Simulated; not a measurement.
# LuKS2, a composed functional: a self-consistent calculation at fixed positions

Program: an electronic-structure code (development build), plane waves with its own PAW datasets. The cell matches entry 2105802 of the Crystallography Open Database, at 0.995 times its volume per atom.

## Input

Lengths are in Å, energies in eV and positions fractional. Keys for the starting density, mixing and convergence are left out.

```yaml
crystal:
  lattice:
    - [3.942171, 0.0, 0.0]
    - [-1.971086, 3.414026, 0.0]
    - [-1.971086, 1.138009, 7.277723]
  atoms:
    - { symbol: Lu, position: [0.5, 0.5, 0.5] }
    - { symbol: K, position: [0.0, 0.0, 0.0] }
    - { symbol: S, position: [0.23369, 0.76631, 0.70107] }
    - { symbol: S, position: [0.76631, 0.23369, 0.29893] }
kpoints:
  mp_grid: { grid: [5, 5, 3], shift: [0.5, 0.5, 0.0] }
magnetization:
  spin_polarized: false
scf:
  occupations: { method: fermi_dirac }
  lower_state_search: "off"
hamiltonian:
  pseudopotentials: { kind: paw }
  xc: { exchange: r2scan, correlation: pbe }
basis:
  ecutwfc: 500
```

## Result

- Free energy: -18104.7225 eV per cell, -4526.1806 eV per atom (its zero depends on the PAW datasets)
- Energy extrapolated to zero smearing: -18104.7225 eV per cell
- Valence electrons: 46
- k-points at the start of the run: 24
- Spin: not polarised

Electrons near each atom are the smooth valence density's integral over a sphere (radii in Å: Lu 1.40, K 1.40, S 1.32). The spheres may overlap, only waves up to 11 Å⁻¹ are summed, and the values aren't ionic charges.

| Atom | Electrons |
|---|---|
| Lu 1 | 22.79 |
| K 2 | 7.87 |
| S 3 | 5.47 |
| S 4 | 5.47 |

Long-wave Fourier components of the smooth valence density, as its integral over the cell times exp(-iG·r), in electrons:

| h k l | d, Å | Re | Im |
|---|---|---|---|
| 0 0 1 | 7.278 | -18.4 | 0.00 |
| 0 0 2 | 3.639 | 18.9 | 0.00 |
| 1 -1 -1 | 3.373 | -12.0 | 0.00 |
| 0 1 0 | 3.373 | -12.0 | 0.00 |
| 1 0 0 | 3.373 | -12.0 | 0.00 |
| 1 -1 0 | 3.258 | 17.3 | 0.00 |
| 0 1 1 | 3.258 | 17.3 | 0.00 |
| 1 0 -1 | 3.258 | 17.3 | 0.00 |
| 0 1 -1 | 2.894 | 26.4 | 0.00 |
| 1 0 1 | 2.894 | 26.4 | 0.00 |
| 1 -1 -2 | 2.894 | 26.4 | 0.00 |
| 0 1 2 | 2.690 | -9.38 | 0.00 |
| 1 0 -2 | 2.690 | -9.38 | 0.00 |
| 1 -1 1 | 2.690 | -9.38 | 0.00 |

This state isn't known to be the ground state.
